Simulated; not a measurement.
# Au4Eu2Si4, PBE: a self-consistent calculation at fixed positions

Program: an electronic-structure code (development build), plane waves with its own PAW datasets. The cell matches entry 1510396 of the Crystallography Open Database, at 0.971 times its volume per atom.

## Input

Lengths are in Å, energies in eV and positions fractional. Keys for the starting density, mixing and convergence are left out.

```yaml
crystal:
  lattice:
    - [-2.154938, 2.154938, 5.0060715]
    - [4.309876, -4.309876, 10.01214301]
    - [2.154938, 2.154938, -5.0060715]
  atoms:
    - { symbol: Au, position: [0.75, 0.125, 0.5] }
    - { symbol: Au, position: [0.75, 0.625, 0.5] }
    - { symbol: Au, position: [0.25, 0.375, 0.5] }
    - { symbol: Au, position: [0.25, 0.875, 0.5] }
    - { symbol: Eu, position: [0.0, 0.0, 0.0] }
    - { symbol: Eu, position: [0.0, 0.5, 0.0] }
    - { symbol: Si, position: [0.39, 0.195, 0.0] }
    - { symbol: Si, position: [0.39, 0.695, 0.0] }
    - { symbol: Si, position: [0.61, 0.305, 0.0] }
    - { symbol: Si, position: [0.61, 0.805, 0.0] }
kpoints:
  mp_grid: { grid: [5, 3, 6], shift: [0.5, 0.5, 0.5] }
magnetization:
  spin_polarized: true
scf:
  occupations: { method: fermi_dirac, width: 0.014 }
hamiltonian:
  pseudopotentials: { kind: paw }
  xc: pbe
basis:
  ecutwfc: 420
```

## Result

- Free energy: -72678.9563 eV per cell, -7267.8956 eV per atom (its zero depends on the PAW datasets)
- Energy extrapolated to zero smearing: -72678.9548 eV per cell
- Valence electrons: 126
- k-points at the start of the run: 45 (the crystal's symmetry wasn't imposed)
- Spin: collinear
- Total spin moment of the cell: about 0.0 μB

Electrons near each atom are the smooth valence density's integral over a sphere (radii in Å: Au 1.40, Eu 1.40, Si 1.40). The spheres may overlap, only waves up to 11 Å⁻¹ are summed, and the values aren't ionic charges. The spin moments are the program's own, from other spheres that don't overlap.

| Atom | Electrons | Spin moment, μB |
|---|---|---|
| Au 1 | 18.02 | 0.00 |
| Au 2 | 18.02 | 0.00 |
| Au 3 | 18.02 | 0.00 |
| Au 4 | 18.02 | 0.00 |
| Eu 5 | 14.82 | -6.68 |
| Eu 6 | 14.82 | 6.68 |
| Si 7 | 3.65 | 0.00 |
| Si 8 | 3.65 | 0.00 |
| Si 9 | 3.65 | 0.00 |
| Si 10 | 3.65 | 0.00 |

Long-wave Fourier components of the smooth valence density, as its integral over the cell times exp(-iG·r), in electrons:

| h k l | d, Å | Re | Im |
|---|---|---|---|
| 1 2 -1 | 5.006 | -34.2 | 0.00 |
| 0 2 0 | 3.959 | 17.8 | 0.00 |
| 0 2 -1 | 3.959 | 17.8 | 0.00 |
| 1 0 0 | 3.959 | 17.8 | 0.00 |
| 1 0 -1 | 3.959 | 17.8 | 0.00 |
| 0 0 1 | 3.047 | -23.4 | 0.00 |
| 1 -2 0 | 3.047 | -23.4 | 0.00 |
| 1 4 -1 | 2.639 | 18.2 | 0.00 |
| 1 4 -2 | 2.639 | 18.2 | 0.00 |
| 2 2 -1 | 2.639 | 18.2 | 0.00 |
| 2 2 -2 | 2.639 | 18.2 | 0.00 |
| 0 4 -1 | 2.603 | 58.0 | 0.00 |
| 1 2 0 | 2.603 | 58.0 | 0.00 |
| 1 2 -2 | 2.603 | 58.0 | 0.00 |

This state isn't known to be the ground state.
